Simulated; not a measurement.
# U2Mn4, PBE: a self-consistent calculation at fixed positions

Program: an electronic-structure code (development build), plane waves with its own PAW datasets. The cell matches entry 1538764 of the Crystallography Open Database, at 1.013 times its volume per atom.

## Input

Lengths are in Å, energies in eV and positions fractional. Keys for the starting density, mixing and convergence are left out.

```yaml
crystal:
  lattice:
    - [0.0, 3.59733397, 3.59733397]
    - [3.59733397, 0.0, 3.59733397]
    - [3.59733397, 3.59733397, 0.0]
  atoms:
    - { symbol: U, position: [0.0, 0.0, 0.0] }
    - { symbol: U, position: [0.25, 0.25, 0.25] }
    - { symbol: Mn, position: [0.625, 0.625, 0.625] }
    - { symbol: Mn, position: [0.125, 0.625, 0.625] }
    - { symbol: Mn, position: [0.625, 0.625, 0.125] }
    - { symbol: Mn, position: [0.625, 0.125, 0.625] }
kpoints:
  mp_grid: { grid: [4, 4, 4], shift: [0.0, 0.0, 0.0] }
magnetization:
  spin_polarized: true
scf:
  occupations: { method: fermi_dirac }
hamiltonian:
  pseudopotentials: { kind: paw }
  xc: pbe
basis:
  ecutwfc: 420
```

## Result

- Free energy: -43776.6033 eV per cell, -7296.1005 eV per atom (its zero depends on the PAW datasets)
- Energy extrapolated to zero smearing: -43776.4297 eV per cell
- Valence electrons: 88
- k-points at the start of the run: 8
- Spin: collinear
- Total spin moment of the cell: about 3.9 μB

Electrons near each atom are the smooth valence density's integral over a sphere (radii in Å: U 1.40, Mn 1.40). The spheres may overlap, only waves up to 11 Å⁻¹ are summed, and the values aren't ionic charges. The spin moments are the program's own, from other spheres that don't overlap.

| Atom | Electrons | Spin moment, μB |
|---|---|---|
| U 1 | 11.17 | -1.45 |
| U 2 | 11.17 | -1.45 |
| Mn 3 | 14.88 | 1.79 |
| Mn 4 | 14.88 | 1.79 |
| Mn 5 | 14.88 | 1.79 |
| Mn 6 | 14.88 | 1.79 |

Long-wave Fourier components of the smooth valence density, as the integral over the cell of the density times exp(-iG·r), in electrons:

| h k l | d, Å | Re | Im |
|---|---|---|---|
| 0 0 1 | 4.154 | -8.95 | 8.95 |
| 0 1 0 | 4.154 | -8.95 | 8.95 |
| 1 0 0 | 4.154 | -8.95 | 8.95 |
| 1 1 1 | 4.154 | -8.95 | -8.95 |
| 0 1 -1 | 2.544 | 7.80 | 0.00 |
| 1 0 -1 | 2.544 | 7.80 | 0.00 |
| 1 1 2 | 2.544 | 7.80 | 0.00 |
| 1 2 1 | 2.544 | 7.80 | 0.00 |
| 1 -1 0 | 2.544 | 7.80 | 0.00 |
| 2 1 1 | 2.544 | 7.80 | 0.00 |
| 0 1 2 | 2.169 | 14.0 | 14.0 |
| 0 2 1 | 2.169 | 14.0 | 14.0 |
| 1 0 2 | 2.169 | 14.0 | 14.0 |
| 1 1 -1 | 2.169 | 14.0 | -14.0 |

This state isn't known to be the ground state. An open f shell has many self-consistent states, and a run often ends in a higher one.
